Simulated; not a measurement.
# Fe4C4O12, PBE +U: a self-consistent calculation at fixed positions

Program: an electronic-structure code (development build), plane waves with its own PAW datasets. The cell matches entry 9015997 of the Crystallography Open Database, at 1.047 times its volume per atom.

## Input

Lengths are in Å, energies in eV and positions fractional. Keys for the starting density, mixing and convergence are left out.

```yaml
crystal:
  lattice:
    - [2.21714659, 1.2800658, 4.31210895]
    - [-2.21714659, 1.2800658, 4.31210895]
    - [0.0, -5.12028351, 8.6242179]
  atoms:
    - { symbol: Fe, position: [0.0, 0.0, 0.0] }
    - { symbol: Fe, position: [0.0, 0.0, 0.5] }
    - { symbol: Fe, position: [0.5, 0.5, 0.25] }
    - { symbol: Fe, position: [0.5, 0.5, 0.75] }
    - { symbol: C, position: [0.25, 0.25, 0.125] }
    - { symbol: C, position: [0.25, 0.25, 0.625] }
    - { symbol: C, position: [0.75, 0.75, 0.375] }
    - { symbol: C, position: [0.75, 0.75, 0.875] }
    - { symbol: O, position: [0.5385, 0.9615, 0.125] }
    - { symbol: O, position: [0.5385, 0.9615, 0.625] }
    - { symbol: O, position: [0.25, 0.5385, 0.48075] }
    - { symbol: O, position: [0.25, 0.5385, 0.98075] }
    - { symbol: O, position: [0.9615, 0.25, 0.26925] }
    - { symbol: O, position: [0.9615, 0.25, 0.76925] }
    - { symbol: O, position: [0.4615, 0.0385, 0.375] }
    - { symbol: O, position: [0.4615, 0.0385, 0.875] }
    - { symbol: O, position: [0.75, 0.4615, 0.01925] }
    - { symbol: O, position: [0.75, 0.4615, 0.51925] }
    - { symbol: O, position: [0.0385, 0.75, 0.23075] }
    - { symbol: O, position: [0.0385, 0.75, 0.73075] }
kpoints:
  mp_grid: { grid: [5, 5, 3], shift: [0.0, 0.0, 0.0] }
magnetization:
  spin_polarized: true
scf:
  occupations: { method: fermi_dirac }
hamiltonian:
  pseudopotentials: { kind: paw }
  xc: pbe
  hubbard:
    projectors: all-electron-ortho-atomic
    sites: [{ species: Fe, l: d, u_eff: 6.32 }]
basis:
  ecutwfc: 420
```

## Result

- Free energy: -25714.6498 eV per cell, -1285.7325 eV per atom (its zero depends on the PAW datasets)
- Energy extrapolated to zero smearing: -25714.6498 eV per cell
- Valence electrons: 152
- k-points at the start of the run: 38 (the crystal's symmetry wasn't imposed)
- Spin: collinear
- Total spin moment of the cell: about 0.0 μB

Electrons near each atom are the smooth valence density's integral over a sphere (radii in Å: Fe 1.40, C 1.06, O 0.95). The spheres may overlap, only waves up to 11 Å⁻¹ are summed, and the values aren't ionic charges. The spin moments are the program's own, from other spheres that don't overlap.

| Atom | Electrons | Spin moment, μB |
|---|---|---|
| Fe 1 | 16.81 | 3.26 |
| Fe 2 | 16.81 | 3.26 |
| Fe 3 | 16.81 | -3.26 |
| Fe 4 | 16.81 | -3.26 |
| C 5 | 6.09 | 0.00 |
| C 6 | 6.09 | 0.00 |
| C 7 | 6.09 | 0.00 |
| C 8 | 6.09 | 0.00 |
| O 9 | 6.13 | 0.00 |
| O 10 | 6.13 | 0.00 |
| O 11 | 6.13 | 0.00 |
| O 12 | 6.13 | 0.00 |
| O 13 | 6.13 | 0.00 |
| O 14 | 6.13 | 0.00 |
| O 15 | 6.13 | 0.00 |
| O 16 | 6.13 | 0.00 |
| O 17 | 6.13 | 0.00 |
| O 18 | 6.13 | 0.00 |
| O 19 | 6.13 | 0.00 |
| O 20 | 6.13 | 0.00 |

Long-wave Fourier components of the smooth valence density, as its integral over the cell times exp(-iG·r), in electrons:

| h k l | d, Å | Re | Im |
|---|---|---|---|
| 0 1 0 | 3.681 | -0.07 | 0.00 |
| 1 0 0 | 3.681 | 0.07 | 0.00 |
| 1 0 2 | 3.302 | 29.0 | 0.00 |
| 0 1 2 | 3.302 | 29.0 | 0.00 |
| 1 1 0 | 3.302 | 28.9 | 0.00 |
| 1 1 4 | 2.474 | 54.9 | 0.00 |
| 1 2 2 | 2.474 | 54.9 | 0.00 |
| 2 1 2 | 2.474 | 54.9 | 0.00 |
| 1 -1 0 | 2.217 | 23.4 | 0.00 |
| 0 1 -2 | 2.217 | 23.2 | 0.00 |
| 1 0 -2 | 2.217 | 23.2 | 0.00 |
| 2 2 4 | 2.156 | -9.14 | 0.00 |
| 1 2 4 | 2.146 | -0.40 | 0.00 |
| 2 1 4 | 2.146 | 0.40 | 0.00 |

This state isn't known to be the ground state.
